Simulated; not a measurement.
# O8V2Cr4, PBE +U: a self-consistent calculation at fixed positions

Program: an electronic-structure code (development build), plane waves with its own PAW datasets. The cell is a known structure type with other elements put in, at an estimated volume. It was generated, and needn't be a real material.

## Input

Lengths are in Å, energies in eV and positions fractional. Keys for the starting density, mixing and convergence are left out.

```yaml
crystal:
  lattice:
    - [0.0, 4.23676221, 4.23676221]
    - [4.23676221, 0.0, 4.23676221]
    - [4.23676221, 4.23676221, 0.0]
  atoms:
    - { symbol: O, position: [0.385, 0.385, 0.385] }
    - { symbol: O, position: [0.405, 0.865, 0.865] }
    - { symbol: O, position: [0.385, 0.385, 0.845] }
    - { symbol: O, position: [0.865, 0.405, 0.865] }
    - { symbol: O, position: [0.845, 0.385, 0.385] }
    - { symbol: O, position: [0.865, 0.865, 0.865] }
    - { symbol: O, position: [0.385, 0.845, 0.385] }
    - { symbol: O, position: [0.865, 0.865, 0.405] }
    - { symbol: V, position: [0.0, 0.0, 0.0], spin: 2.0 }
    - { symbol: V, position: [0.25, 0.25, 0.25], spin: 2.0 }
    - { symbol: Cr, position: [0.625, 0.625, 0.625], spin: 3.0 }
    - { symbol: Cr, position: [0.125, 0.625, 0.625], spin: 3.0 }
    - { symbol: Cr, position: [0.625, 0.625, 0.125], spin: 3.0 }
    - { symbol: Cr, position: [0.625, 0.125, 0.625], spin: 3.0 }
kpoints:
  mp_grid: { grid: [4, 4, 4], shift: [0.0, 0.0, 0.0] }
magnetization:
  spin_polarized: true
scf:
  occupations: { method: fermi_dirac, width: 0.0166 }
hamiltonian:
  pseudopotentials: { kind: paw }
  xc: pbe
  hubbard:
    projectors: atomic
    sites:
      - { species: Cr, l: d, u_eff: 2.28 }
      - { species: V, l: d, u_eff: 3.63 }
basis:
  ecutwfc: 420
```

## Result

- Free energy: -23869.2733 eV per cell, -1704.9481 eV per atom (its zero depends on the PAW datasets)
- Energy extrapolated to zero smearing: -23869.2728 eV per cell
- Valence electrons: 130
- k-points at the start of the run: 36 (the crystal's symmetry wasn't imposed)
- Spin: collinear
- Total spin moment of the cell: about 18.0 μB

Electrons near each atom are the smooth valence density's integral over a sphere (radii in Å: O 0.95, V 1.40, Cr 1.40). The spheres may overlap, only waves up to 11 Å⁻¹ are summed, and the values aren't ionic charges. The spin moments are the program's own, from other spheres that don't overlap.

| Atom | Electrons | Spin moment, μB |
|---|---|---|
| O 1 | 5.76 | -0.06 |
| O 2 | 5.76 | -0.06 |
| O 3 | 5.76 | -0.07 |
| O 4 | 5.76 | -0.07 |
| O 5 | 5.76 | -0.06 |
| O 6 | 5.76 | -0.06 |
| O 7 | 5.76 | -0.06 |
| O 8 | 5.76 | -0.06 |
| V 9 | 12.51 | 1.98 |
| V 10 | 12.51 | 1.98 |
| Cr 11 | 13.82 | 2.67 |
| Cr 12 | 13.82 | 2.67 |
| Cr 13 | 13.83 | 2.67 |
| Cr 14 | 13.83 | 2.67 |

Long-wave Fourier components of the smooth valence density, as its integral over the cell times exp(-iG·r), in electrons:

| h k l | d, Å | Re | Im |
|---|---|---|---|
| 0 0 1 | 4.892 | -8.78 | 8.82 |
| 0 1 0 | 4.892 | -8.82 | 8.78 |
| 1 0 0 | 4.892 | -8.75 | 8.75 |
| 1 1 1 | 4.892 | -8.75 | -8.75 |
| 0 1 1 | 4.237 | 0.00 | 0.09 |
| 0 1 -1 | 2.996 | 17.1 | -0.10 |
| 1 0 -1 | 2.996 | 17.2 | -0.05 |
| 1 1 2 | 2.996 | 17.2 | 0.05 |
| 1 2 1 | 2.996 | 17.2 | -0.05 |
| 1 -1 0 | 2.996 | 17.2 | 0.05 |
| 2 1 1 | 2.996 | 17.3 | 0.00 |
| 0 1 2 | 2.555 | 18.5 | 18.6 |
| 0 2 1 | 2.555 | 18.6 | 18.5 |
| 1 0 2 | 2.555 | 18.4 | 18.5 |

This state isn't known to be the ground state.
